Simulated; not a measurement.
# Er4Ge4Mg2, PBE: a self-consistent calculation at fixed positions

Program: an electronic-structure code (development build), plane waves with its own PAW datasets. The cell is a known structure type with other elements put in, at an estimated volume. It was generated, and needn't be a real material.

## Input

Lengths are in Å, energies in eV and positions fractional. Keys for the starting density, mixing and convergence are left out.

```yaml
crystal:
  lattice:
    - [7.12005542, 0.0, 0.0]
    - [0.0, 7.12005542, 0.0]
    - [0.0, 0.0, 4.19354743]
  atoms:
    - { symbol: Er, position: [0.17829, 0.67829, 0.5], spin: 3.0 }
    - { symbol: Er, position: [0.32171, 0.17829, 0.5], spin: -3.0 }
    - { symbol: Er, position: [0.82171, 0.32171, 0.5], spin: 3.0 }
    - { symbol: Er, position: [0.67829, 0.82171, 0.5], spin: -3.0 }
    - { symbol: Ge, position: [0.37965, 0.87966, 0.0], spin: 0.0 }
    - { symbol: Ge, position: [0.12034, 0.37965, 0.0], spin: 0.0 }
    - { symbol: Ge, position: [0.62035, 0.12034, 0.0], spin: 0.0 }
    - { symbol: Ge, position: [0.87966, 0.62035, 0.0], spin: 0.0 }
    - { symbol: Mg, position: [0.0, 0.0, 0.0], spin: 0.0 }
    - { symbol: Mg, position: [0.5, 0.5, 0.0], spin: 0.0 }
kpoints:
  mp_grid: { grid: [3, 3, 4], shift: [0.0, 0.0, 0.0] }
magnetization:
  spin_polarized: true
scf:
  occupations: { method: fermi_dirac, width: 0.1032 }
hamiltonian:
  pseudopotentials: { kind: paw }
  xc: pbe
basis:
  ecutwfc: 420
```

## Result

- Free energy: -69383.2590 eV per cell, -6938.3259 eV per atom (its zero depends on the PAW datasets)
- Energy extrapolated to zero smearing: -69382.9806 eV per cell
- Valence electrons: 164
- k-points at the start of the run: 19 (the crystal's symmetry wasn't imposed)
- Spin: collinear
- Total spin moment of the cell: about 0.0 μB

Electrons near each atom are the smooth valence density's integral over a sphere (radii in Å: Er 1.40, Ge 1.40, Mg 1.40). The spheres may overlap, only waves up to 11 Å⁻¹ are summed, and the values aren't ionic charges. The spin moments are the program's own, from other spheres that don't overlap.

| Atom | Electrons | Spin moment, μB |
|---|---|---|
| Er 1 | 19.97 | 2.60 |
| Er 2 | 19.98 | -2.60 |
| Er 3 | 19.98 | 2.60 |
| Er 4 | 19.98 | -2.60 |
| Ge 5 | 13.18 | 0.00 |
| Ge 6 | 13.18 | 0.00 |
| Ge 7 | 13.18 | 0.00 |
| Ge 8 | 13.18 | 0.00 |
| Mg 9 | 8.98 | 0.00 |
| Mg 10 | 8.98 | 0.00 |

Long-wave Fourier components of the smooth valence density, as its integral over the cell times exp(-iG·r), in electrons:

| h k l | d, Å | Re | Im |
|---|---|---|---|
| 1 1 0 | 5.035 | -22.4 | 0.00 |
| 1 -1 0 | 5.035 | -22.4 | 0.00 |
| 0 0 1 | 4.194 | -7.45 | 0.00 |
| 0 2 0 | 3.560 | -21.9 | 0.00 |
| 2 0 0 | 3.560 | -21.9 | 0.00 |
| 1 1 1 | 3.222 | 4.75 | 0.00 |
| 1 1 -1 | 3.222 | 4.75 | 0.00 |
| 1 -1 1 | 3.222 | 4.75 | 0.00 |
| 1 -1 -1 | 3.222 | 4.75 | 0.00 |
| 1 2 0 | 3.184 | -14.7 | 0.00 |
| 1 -2 0 | 3.184 | 14.7 | 0.00 |
| 2 1 0 | 3.184 | 14.7 | 0.00 |
| 2 -1 0 | 3.184 | -14.7 | 0.00 |
| 0 2 1 | 2.714 | 49.1 | 0.00 |

This state isn't known to be the ground state. An open f shell has many self-consistent states, and a run often ends in a higher one.
